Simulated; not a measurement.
# TmS2Zn, PBE: a self-consistent calculation at fixed positions

Program: an electronic-structure code (development build), plane waves with its own PAW datasets. The cell is a known structure type with other elements put in, then strained and with its atoms displaced. It was generated, and needn't be a real material.

## Input

Lengths are in Å, energies in eV and positions fractional. Keys for the starting density, mixing and convergence are left out.

```yaml
crystal:
  lattice:
    - [1.641408, 2.960186, -0.015475]
    - [-1.780958, 3.040755, 0.014776]
    - [-1.791726, 1.039674, 6.947095]
  atoms:
    - { symbol: Tm, position: [0.524605, 0.995908, 0.474545] }
    - { symbol: S, position: [0.261697, 0.523964, 0.704443] }
    - { symbol: S, position: [0.776249, 0.486482, 0.298794] }
    - { symbol: Zn, position: [0.004247, 0.990111, 0.990472] }
kpoints:
  mp_grid: { grid: [6, 6, 3], shift: [0.5, 0.0, 0.5] }
magnetization:
  spin_polarized: false
scf:
  occupations: { method: fermi_dirac }
  lower_state_search: "off"
hamiltonian:
  pseudopotentials: { kind: paw }
  xc: pbe
basis:
  ecutwfc: 420
```

## Result

- Free energy: -18036.3720 eV per cell, -4509.0930 eV per atom (its zero depends on the PAW datasets)
- Energy extrapolated to zero smearing: -18036.2293 eV per cell
- Valence electrons: 47
- k-points at the start of the run: 54
- Spin: not polarised

Electrons near each atom are the smooth valence density's integral over a sphere (radii in Å: Tm 1.40, S 1.32, Zn 1.40). The spheres may overlap, only waves up to 11 Å⁻¹ are summed, and the values aren't ionic charges.

| Atom | Electrons |
|---|---|
| Tm 1 | 21.61 |
| S 2 | 5.46 |
| S 3 | 5.75 |
| Zn 4 | 10.79 |

Long-wave Fourier components of the smooth valence density, as its integral over the cell times exp(-iG·r), in electrons:

| h k l | d, Å | Re | Im |
|---|---|---|---|
| 0 0 1 | 6.931 | -12.8 | -2.65 |
| 0 0 2 | 3.466 | 19.7 | 6.59 |
| 0 1 1 | 3.006 | -6.22 | -1.92 |
| 1 1 0 | 2.968 | -6.84 | 2.21 |
| 0 1 0 | 2.899 | 18.7 | 1.08 |
| 1 1 1 | 2.880 | 18.8 | 2.07 |
| 1 0 0 | 2.878 | -6.76 | 2.16 |
| 1 0 -1 | 2.815 | 18.0 | -4.92 |
| 0 1 2 | 2.636 | 25.0 | 6.10 |
| 1 1 -1 | 2.598 | 25.2 | -4.78 |
| 1 0 1 | 2.525 | 25.1 | -0.15 |
| 0 1 -1 | 2.433 | -4.75 | 1.79 |
| 1 1 2 | 2.431 | -4.41 | -1.74 |
| 1 0 -2 | 2.402 | -3.07 | 4.95 |

This state isn't known to be the ground state.
